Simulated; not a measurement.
# SO4Zn, revPBE: a self-consistent calculation at fixed positions

Program: an electronic-structure code (development build), plane waves with its own PAW datasets. The cell is strained, with displaced atoms. It was generated, and needn't be a real material.

## Input

Lengths are in Å, energies in eV and positions fractional. Keys for the starting density, mixing and convergence are left out.

```yaml
crystal:
  lattice:
    - [-0.037345, 3.558003, 3.432188]
    - [3.612149, -0.111714, 3.506557]
    - [3.657433, 3.677657, -0.156998]
  atoms:
    - { symbol: S, position: [0.998267, 0.002322, 0.003899] }
    - { symbol: O, position: [0.883856, 0.858618, 0.878736] }
    - { symbol: O, position: [0.89682, 0.886352, 0.329971] }
    - { symbol: O, position: [0.325122, 0.944773, 0.855564] }
    - { symbol: O, position: [0.914417, 0.365013, 0.884642] }
    - { symbol: Zn, position: [0.769374, 0.742467, 0.727827] }
kpoints:
  mp_grid: { grid: [5, 4, 4], shift: [0.5, 0.5, 0.5] }
magnetization:
  spin_polarized: false
scf:
  occupations: { method: methfessel_paxton, width: 0.0586 }
  lower_state_search: "off"
hamiltonian:
  pseudopotentials: { kind: paw }
  xc: revpbe
basis:
  ecutwfc: 420
```

## Result

- Free energy: -6495.9823 eV per cell, -1082.6637 eV per atom (its zero depends on the PAW datasets)
- Energy extrapolated to zero smearing: -6495.9823 eV per cell
- Valence electrons: 42
- k-points at the start of the run: 40
- Spin: not polarised

Electrons near each atom are the smooth valence density's integral over a sphere (radii in Å: S 1.32, O 0.95, Zn 1.40). The spheres may overlap, only waves up to 11 Å⁻¹ are summed, and the values aren't ionic charges.

| Atom | Electrons |
|---|---|
| S 1 | 10.51 |
| O 2 | 6.11 |
| O 3 | 6.17 |
| O 4 | 6.21 |
| O 5 | 6.07 |
| Zn 6 | 14.49 |

Long-wave Fourier components of the smooth valence density, as its integral over the cell times exp(-iG·r), in electrons:

| h k l | d, Å | Re | Im |
|---|---|---|---|
| 0 0 1 | 4.309 | 10.8 | 16.3 |
| 0 1 0 | 4.237 | 11.7 | 14.9 |
| 1 0 0 | 4.122 | 14.7 | 14.2 |
| 1 1 1 | 4.064 | 10.4 | -17.5 |
| 1 0 1 | 3.668 | -1.40 | 0.12 |
| 0 1 1 | 3.653 | -3.80 | -1.91 |
| 1 1 0 | 3.542 | -6.89 | 0.61 |
| 0 1 -1 | 2.634 | 9.07 | -1.44 |
| 1 1 2 | 2.590 | 9.21 | -0.68 |
| 1 -1 0 | 2.587 | 10.5 | -3.73 |
| 1 0 -1 | 2.572 | 9.32 | -1.93 |
| 1 2 1 | 2.514 | 8.74 | -0.65 |
| 2 1 1 | 2.470 | 8.65 | -3.62 |
| 1 0 2 | 2.250 | -1.28 | -0.64 |

This state isn't known to be the ground state.
